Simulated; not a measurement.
# Al4Na9, r2SCAN: a self-consistent calculation at fixed positions

Program: an electronic-structure code (development build), plane waves with its own PAW datasets. The cell is a known structure type with other elements put in, then strained and with its atoms displaced. It was generated, and needn't be a real material.

## Input

Lengths are in Å, energies in eV and positions fractional. Keys for the starting density, mixing and convergence are left out.

```yaml
crystal:
  lattice:
    - [-0.062782, 5.161142, -0.049838]
    - [10.904007, -2.712404, 0.028339]
    - [1.632149, 0.038116, -5.984117]
  atoms:
    - { symbol: Al, position: [0.83382, 0.705141, 0.206282] }
    - { symbol: Al, position: [0.186325, 0.291056, 0.773943] }
    - { symbol: Al, position: [0.409319, 0.759192, 0.939285] }
    - { symbol: Al, position: [0.592941, 0.214305, 0.068621] }
    - { symbol: Na, position: [0.043055, 0.020545, 0.972614] }
    - { symbol: Na, position: [0.907151, 0.815924, 0.640501] }
    - { symbol: Na, position: [0.064843, 0.159206, 0.40165] }
    - { symbol: Na, position: [0.2873, 0.478731, 0.162826] }
    - { symbol: Na, position: [0.780681, 0.540326, 0.848188] }
    - { symbol: Na, position: [0.29357, 0.605886, 0.545146] }
    - { symbol: Na, position: [0.718443, 0.387204, 0.444769] }
    - { symbol: Na, position: [0.454827, 0.91793, 0.37125] }
    - { symbol: Na, position: [0.533324, 0.077128, 0.684164] }
kpoints:
  mp_grid: { grid: [4, 2, 3], shift: [0.0, 0.5, 0.0] }
magnetization:
  spin_polarized: false
scf:
  occupations: { method: fermi_dirac }
  lower_state_search: "off"
hamiltonian:
  pseudopotentials: { kind: paw }
  xc: r2scan
basis:
  ecutwfc: 500
```

## Result

- Free energy: -15556.9277 eV per cell, -1196.6867 eV per atom (its zero depends on the PAW datasets)
- Energy extrapolated to zero smearing: -15556.8548 eV per cell
- Valence electrons: 93
- k-points at the start of the run: 12
- Spin: not polarised

Electrons near each atom are the smooth valence density's integral over a sphere (radii in Å: Al 1.40, Na 1.40). The spheres may overlap, only waves up to 11 Å⁻¹ are summed, and the values aren't ionic charges.

| Atom | Electrons |
|---|---|
| Al 1 | 1.75 |
| Al 2 | 1.75 |
| Al 3 | 1.76 |
| Al 4 | 1.73 |
| Na 5 | 8.29 |
| Na 6 | 8.31 |
| Na 7 | 8.30 |
| Na 8 | 8.28 |
| Na 9 | 8.26 |
| Na 10 | 8.28 |
| Na 11 | 8.27 |
| Na 12 | 8.26 |
| Na 13 | 8.30 |

Long-wave Fourier components of the smooth valence density, as its integral over the cell times exp(-iG·r), in electrons:

| h k l | d, Å | Re | Im |
|---|---|---|---|
| 0 1 0 | 10.487 | 0.92 | 0.53 |
| 0 0 1 | 5.984 | -14.4 | 3.68 |
| 0 1 1 | 5.910 | -8.60 | 3.13 |
| 0 2 0 | 5.244 | 18.4 | -5.40 |
| 1 -1 0 | 5.043 | 2.47 | -1.38 |
| 1 0 0 | 4.977 | 0.69 | -1.32 |
| 0 1 -1 | 4.693 | 4.86 | -3.68 |
| 0 2 1 | 4.587 | 20.3 | -4.03 |
| 1 -2 0 | 4.209 | 2.30 | -0.69 |
| 1 1 0 | 4.096 | 3.80 | -2.78 |
| 1 0 1 | 3.989 | -5.30 | 2.27 |
| 1 -1 -1 | 3.944 | -1.43 | -3.28 |
| 1 -1 1 | 3.775 | 26.6 | -3.31 |
| 1 -2 -1 | 3.700 | -7.83 | -1.57 |

This state isn't known to be the ground state.
